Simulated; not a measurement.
# Rb2Cu6S4, PBE: a self-consistent calculation at fixed positions

Program: an electronic-structure code (development build), plane waves with its own PAW datasets. The cell is strained, with displaced atoms. It was generated, and needn't be a real material.

## Input

Lengths are in Å, energies in eV and positions fractional. Keys for the starting density, mixing and convergence are left out.

```yaml
crystal:
  lattice:
    - [-0.006343, 3.859902, -0.004593]
    - [7.2724, -1.941871, -0.001496]
    - [3.109628, 0.003931, -7.579149]
  atoms:
    - { symbol: Rb, position: [0.133003, 0.272274, 0.958882] }
    - { symbol: Rb, position: [0.874687, 0.731573, 0.042516] }
    - { symbol: Cu, position: [0.599146, 0.187173, 0.366707] }
    - { symbol: Cu, position: [0.413758, 0.814565, 0.631435] }
    - { symbol: Cu, position: [0.692274, 0.38077, 0.573386] }
    - { symbol: Cu, position: [0.321884, 0.628033, 0.428803] }
    - { symbol: Cu, position: [0.052824, 0.117664, 0.599548] }
    - { symbol: Cu, position: [0.945032, 0.876441, 0.402408] }
    - { symbol: S, position: [0.473151, 0.954048, 0.251531] }
    - { symbol: S, position: [0.529362, 0.051844, 0.748231] }
    - { symbol: S, position: [0.188009, 0.384822, 0.325824] }
    - { symbol: S, position: [0.81238, 0.616612, 0.67413] }
kpoints:
  mp_grid: { grid: [5, 3, 3], shift: [0.5, 0.0, 0.0] }
magnetization:
  spin_polarized: false
scf:
  occupations: { method: fermi_dirac }
  lower_state_search: "off"
hamiltonian:
  pseudopotentials: { kind: paw }
  xc: pbe
basis:
  ecutwfc: 420
```

## Result

- Free energy: -49899.0943 eV per cell, -4158.2579 eV per atom (its zero depends on the PAW datasets)
- Energy extrapolated to zero smearing: -49899.0936 eV per cell
- Valence electrons: 156
- k-points at the start of the run: 23
- Spin: not polarised

Electrons near each atom are the smooth valence density's integral over a sphere (radii in Å: Rb 1.40, Cu 1.40, S 1.32). The spheres may overlap, only waves up to 11 Å⁻¹ are summed, and the values aren't ionic charges.

| Atom | Electrons |
|---|---|
| Rb 1 | 7.52 |
| Rb 2 | 7.51 |
| Cu 3 | 18.81 |
| Cu 4 | 18.81 |
| Cu 5 | 18.89 |
| Cu 6 | 18.87 |
| Cu 7 | 18.94 |
| Cu 8 | 18.99 |
| S 9 | 5.60 |
| S 10 | 5.58 |
| S 11 | 5.48 |
| S 12 | 5.52 |

Long-wave Fourier components of the smooth valence density, as its integral over the cell times exp(-iG·r), in electrons:

| h k l | d, Å | Re | Im |
|---|---|---|---|
| 0 0 1 | 7.577 | -76.5 | 0.19 |
| 0 1 0 | 6.724 | 14.7 | 0.98 |
| 0 1 1 | 6.374 | -4.21 | -1.33 |
| 0 1 -1 | 4.285 | -7.23 | -1.15 |
| 0 1 2 | 4.018 | -12.4 | 1.43 |
| 0 0 2 | 3.789 | 24.5 | -0.52 |
| 1 -1 0 | 3.714 | -6.91 | 0.64 |
| 1 0 0 | 3.706 | -6.15 | 1.70 |
| 0 2 1 | 3.626 | -0.03 | 1.52 |
| 1 0 1 | 3.479 | 11.4 | -1.20 |
| 1 -1 -1 | 3.479 | 12.3 | -1.21 |
| 0 2 0 | 3.362 | -22.3 | 0.29 |
| 1 -1 1 | 3.207 | 5.63 | -0.17 |
| 1 0 -1 | 3.197 | 7.72 | -1.54 |

This state isn't known to be the ground state.
